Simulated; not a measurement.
# CsSb, PBEsol: a self-consistent calculation at fixed positions

Program: an electronic-structure code (development build), plane waves with its own PAW datasets. The cell is a known structure type with other elements put in, then strained and with its atoms displaced. It was generated, and needn't be a real material.

## Input

Lengths are in Å, energies in eV and positions fractional. Keys for the starting density, mixing and convergence are left out.

```yaml
crystal:
  lattice:
    - [0.007226, 3.589188, 3.479087]
    - [3.456023, 0.025731, 3.460582]
    - [3.371432, 3.486092, 0.110322]
  atoms:
    - { symbol: Cs, position: [0.983635, 0.103573, 0.943087] }
    - { symbol: Sb, position: [0.517269, 0.476238, 0.489807] }
kpoints:
  mp_grid: { grid: [5, 5, 5], shift: [0.5, 0.0, 0.5] }
magnetization:
  spin_polarized: false
scf:
  occupations: { method: fermi_dirac }
  lower_state_search: "off"
hamiltonian:
  pseudopotentials: { kind: paw }
  xc: pbesol
basis:
  ecutwfc: 420
```

## Result

- Free energy: -11992.3227 eV per cell, -5996.1614 eV per atom (its zero depends on the PAW datasets)
- Energy extrapolated to zero smearing: -11992.2444 eV per cell
- Valence electrons: 24
- k-points at the start of the run: 63
- Spin: not polarised

Electrons near each atom are the smooth valence density's integral over a sphere (radii in Å: Cs 1.40, Sb 1.40). The spheres may overlap, only waves up to 11 Å⁻¹ are summed, and the values aren't ionic charges.

| Atom | Electrons |
|---|---|
| Cs 1 | 6.74 |
| Sb 2 | 13.05 |

Long-wave Fourier components of the smooth valence density, as its integral over the cell times exp(-iG·r), in electrons:

| h k l | d, Å | Re | Im |
|---|---|---|---|
| 1 1 1 | 4.037 | -6.23 | -2.03 |
| 1 0 0 | 4.022 | -6.17 | 1.65 |
| 0 1 0 | 3.998 | -6.99 | -4.43 |
| 0 0 1 | 3.868 | -6.42 | 0.88 |
| 1 0 1 | 3.522 | 13.5 | 1.28 |
| 1 1 0 | 3.412 | 13.0 | -1.52 |
| 0 1 1 | 3.409 | 13.2 | 1.03 |
| 2 1 1 | 2.498 | 9.28 | -0.19 |
| 1 -1 0 | 2.478 | 8.43 | -0.67 |
| 1 2 1 | 2.445 | 8.19 | 0.59 |
| 1 1 2 | 2.422 | 8.75 | 1.49 |
| 0 1 -1 | 2.406 | 8.00 | -0.74 |
| 1 0 -1 | 2.379 | 8.52 | -1.61 |
| 2 0 1 | 2.142 | -5.40 | 1.49 |

This state isn't known to be the ground state.
